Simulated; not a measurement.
# I6Eu2, PBE: a self-consistent calculation at fixed positions

Program: an electronic-structure code (development build), plane waves with its own PAW datasets. The cell is a known structure type with other elements put in, then strained and with its atoms displaced. It was generated, and needn't be a real material.

## Input

Lengths are in Å, energies in eV and positions fractional. Keys for the starting density, mixing and convergence are left out.

```yaml
crystal:
  lattice:
    - [7.958154, -0.05408, -0.039998]
    - [-4.025912, 6.513262, 0.108809]
    - [-4.031874, 2.284453, 6.875646]
  atoms:
    - { symbol: I, position: [0.054148, 0.545351, 0.265424] }
    - { symbol: I, position: [0.396314, 0.226478, 0.243371] }
    - { symbol: I, position: [0.762724, 0.943186, 0.241098] }
    - { symbol: I, position: [0.94583, 0.438599, 0.736351] }
    - { symbol: I, position: [0.596576, 0.739307, 0.764812] }
    - { symbol: I, position: [0.234519, 0.072747, 0.754239] }
    - { symbol: Eu, position: [0.177856, 0.859747, 0.499255] }
    - { symbol: Eu, position: [0.829244, 0.15205, 0.523424] }
kpoints:
  mp_grid: { grid: [3, 3, 3], shift: [0.5, 0.0, 0.0] }
magnetization:
  spin_polarized: false
scf:
  occupations: { method: fermi_dirac }
  lower_state_search: "off"
hamiltonian:
  pseudopotentials: { kind: paw }
  xc: pbe
basis:
  ecutwfc: 420
```

## Result

- Free energy: -62607.3837 eV per cell, -7825.9230 eV per atom (its zero depends on the PAW datasets)
- Energy extrapolated to zero smearing: -62606.5294 eV per cell
- Valence electrons: 136
- k-points at the start of the run: 14
- Spin: not polarised

Electrons near each atom are the smooth valence density's integral over a sphere (radii in Å: I 1.40, Eu 1.40). The spheres may overlap, only waves up to 11 Å⁻¹ are summed, and the values aren't ionic charges.

| Atom | Electrons |
|---|---|
| I 1 | 15.12 |
| I 2 | 15.14 |
| I 3 | 15.10 |
| I 4 | 15.15 |
| I 5 | 15.12 |
| I 6 | 15.13 |
| Eu 7 | 14.73 |
| Eu 8 | 14.73 |

Long-wave Fourier components of the smooth valence density, as its integral over the cell times exp(-iG·r), in electrons:

| h k l | d, Å | Re | Im |
|---|---|---|---|
| 0 0 1 | 6.824 | -28.7 | 2.02 |
| 1 -1 -1 | 6.520 | 17.0 | -1.59 |
| 1 0 0 | 6.413 | 19.9 | -0.78 |
| 0 1 0 | 6.133 | 17.7 | -3.25 |
| 1 -1 0 | 5.618 | -10.9 | 0.76 |
| 1 0 -1 | 5.615 | -16.9 | 0.45 |
| 0 1 1 | 5.547 | -19.0 | -0.60 |
| 1 -1 -2 | 4.141 | -13.4 | -3.13 |
| 1 0 1 | 4.087 | -14.0 | 1.89 |
| 2 -1 -1 | 3.979 | -7.33 | 1.38 |
| 0 1 -1 | 3.965 | -5.83 | 3.02 |
| 1 -2 -1 | 3.821 | -12.4 | 4.26 |
| 1 1 0 | 3.776 | -18.6 | -3.95 |
| 0 1 2 | 3.506 | 5.91 | -0.87 |

This state isn't known to be the ground state.
